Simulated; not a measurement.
# Ga4Ru4, PBE with spin-orbit coupling: a self-consistent calculation at fixed positions

Program: an electronic-structure code (development build), plane waves with its own PAW datasets. The cell is a known structure type with other elements put in, at an estimated volume. It was generated, and needn't be a real material.

## Input

Lengths are in Å, energies in eV and positions fractional. Keys for the starting density, mixing and convergence are left out.

```yaml
crystal:
  lattice:
    - [4.86804561, 0.0, 0.0]
    - [0.0, 4.86804561, 0.0]
    - [0.0, 0.0, 4.86804561]
  atoms:
    - { symbol: Ga, position: [0.84, 0.84, 0.84] }
    - { symbol: Ga, position: [0.66, 0.16, 0.34] }
    - { symbol: Ga, position: [0.34, 0.66, 0.16] }
    - { symbol: Ga, position: [0.16, 0.34, 0.66] }
    - { symbol: Ru, position: [0.14, 0.14, 0.14], spin: 2, spin_axis: [0.0, 0.0, 1.0] }
    - { symbol: Ru, position: [0.36, 0.86, 0.64], spin: 2, spin_axis: [0.0, 0.0, 1.0] }
    - { symbol: Ru, position: [0.64, 0.36, 0.86], spin: 2, spin_axis: [0.0, 0.0, 1.0] }
    - { symbol: Ru, position: [0.86, 0.64, 0.36], spin: 2, spin_axis: [0.0, 0.0, 1.0] }
kpoints:
  mp_grid: { grid: [4, 4, 4], shift: [0.0, 0.0, 0.0] }
magnetization:
  noncollinear: true
  spin_orbit: true
scf:
  occupations: { method: fermi_dirac, width: 0.0566 }
hamiltonian:
  pseudopotentials: { kind: paw_fr }
  xc: pbe
basis:
  ecutwfc: 420
```

## Result

- Free energy: -38655.0543 eV per cell, -4831.8818 eV per atom (its zero depends on the PAW datasets)
- Energy extrapolated to zero smearing: -38655.0210 eV per cell
- Valence electrons: 116
- k-points at the start of the run: 36
- Spin: spinor wavefunctions, with every site's spin moment under 0.01 μB

Electrons near each atom are the smooth valence density's integral over a sphere (radii in Å: Ga 1.40, Ru 1.40). The spheres may overlap, only waves up to 11 Å⁻¹ are summed, and the values aren't ionic charges.

| Atom | Electrons |
|---|---|
| Ga 1 | 12.44 |
| Ga 2 | 12.44 |
| Ga 3 | 12.44 |
| Ga 4 | 12.44 |
| Ru 5 | 15.23 |
| Ru 6 | 15.23 |
| Ru 7 | 15.23 |
| Ru 8 | 15.23 |

Long-wave Fourier components of the smooth valence density, as the integral over the cell of the density times exp(-iG·r), in electrons:

| h k l | d, Å | Re | Im |
|---|---|---|---|
| 0 1 1 | 3.442 | 0.00 | -3.65 |
| 0 1 -1 | 3.442 | 0.00 | -3.65 |
| 1 0 1 | 3.442 | 0.00 | -3.65 |
| 1 0 -1 | 3.442 | 0.00 | 3.65 |
| 1 1 0 | 3.442 | 0.00 | -3.65 |
| 1 -1 0 | 3.442 | 0.00 | -3.65 |
| 1 1 1 | 2.811 | 14.8 | -4.52 |
| 1 1 -1 | 2.811 | 14.8 | 4.52 |
| 1 -1 1 | 2.811 | 14.8 | 4.52 |
| 1 -1 -1 | 2.811 | 14.8 | -4.52 |
| 0 0 2 | 2.434 | -19.3 | 0.00 |
| 0 2 0 | 2.434 | -19.3 | 0.00 |
| 2 0 0 | 2.434 | -19.3 | 0.00 |
| 0 1 2 | 2.177 | 0.00 | -2.15 |

This state isn't known to be the ground state.
